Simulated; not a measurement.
# Ti2Au4F5, a composed functional: a self-consistent calculation at fixed positions

Program: an electronic-structure code (development build), plane waves with its own PAW datasets. The cell is a crystal's, with a point defect. It was generated, and needn't be a real material.

## Input

Lengths are in Å, energies in eV and positions fractional. Keys for the starting density, mixing and convergence are left out.

```yaml
crystal:
  lattice:
    - [-0.031046, 3.337814, -0.044884]
    - [8.215008, -1.746253, -0.004571]
    - [0.618381, 0.073961, -5.764434]
  atoms:
    - { symbol: Ti, position: [0.341084, 0.712889, 0.076148] }
    - { symbol: Ti, position: [0.653341, 0.297946, 0.940814] }
    - { symbol: Au, position: [0.284498, 0.573301, 0.435068] }
    - { symbol: Au, position: [0.708953, 0.425258, 0.577665] }
    - { symbol: F, position: [0.733289, 0.498409, 0.216112] }
    - { symbol: Au, position: [0.049065, 0.085825, 0.843171] }
    - { symbol: Au, position: [0.951439, 0.910575, 0.144187] }
    - { symbol: F, position: [0.403919, 0.83965, 0.366947] }
    - { symbol: F, position: [0.598433, 0.166093, 0.62186] }
    - { symbol: F, position: [0.093853, 0.179653, 0.176265] }
    - { symbol: F, position: [0.910659, 0.821537, 0.827143] }
kpoints:
  mp_grid: { grid: [6, 3, 3], shift: [0.0, 0.5, 0.5] }
magnetization:
  spin_polarized: false
scf:
  occupations: { method: fermi_dirac, width: 0.1244 }
  lower_state_search: "off"
hamiltonian:
  pseudopotentials: { kind: paw }
  xc:
    exchange: { pbe: { weight: 1.0, kappa: 0.464, mu: 0.1866 } }
    correlation: lyp
basis:
  ecutwfc: 420
```

## Result

- Free energy: -61247.4411 eV per cell, -5567.9492 eV per atom (its zero depends on the PAW datasets)
- Energy extrapolated to zero smearing: -61247.2519 eV per cell
- Valence electrons: 135
- k-points at the start of the run: 28
- Spin: not polarised

Electrons near each atom are the smooth valence density's integral over a sphere (radii in Å: Ti 1.40, Au 1.40, F 0.96). The spheres may overlap, only waves up to 11 Å⁻¹ are summed, and the values aren't ionic charges.

| Atom | Electrons |
|---|---|
| Ti 1 | 11.42 |
| Ti 2 | 11.18 |
| Au 3 | 18.96 |
| Au 4 | 18.97 |
| F 5 | 6.78 |
| Au 6 | 18.62 |
| Au 7 | 18.76 |
| F 8 | 6.77 |
| F 9 | 6.76 |
| F 10 | 6.72 |
| F 11 | 6.75 |

Long-wave Fourier components of the smooth valence density, as its integral over the cell times exp(-iG·r), in electrons:

| h k l | d, Å | Re | Im |
|---|---|---|---|
| 0 1 0 | 8.148 | -1.12 | 0.17 |
| 0 0 1 | 5.761 | 6.17 | -5.69 |
| 0 1 1 | 4.970 | 57.4 | 6.34 |
| 0 1 -1 | 4.477 | 7.95 | -4.79 |
| 0 2 0 | 4.074 | 7.83 | 1.88 |
| 0 2 1 | 3.514 | -12.5 | -0.93 |
| 1 -1 0 | 3.283 | 8.52 | -6.67 |
| 1 0 0 | 3.255 | 9.14 | 5.11 |
| 0 2 -1 | 3.166 | -22.4 | 5.79 |
| 1 0 1 | 2.895 | 6.91 | 2.97 |
| 0 0 2 | 2.880 | 4.89 | -4.82 |
| 1 -2 0 | 2.871 | 39.6 | 6.10 |
| 1 -1 1 | 2.858 | 32.4 | -1.46 |
| 1 -1 -1 | 2.846 | 7.53 | -3.27 |

This state isn't known to be the ground state.
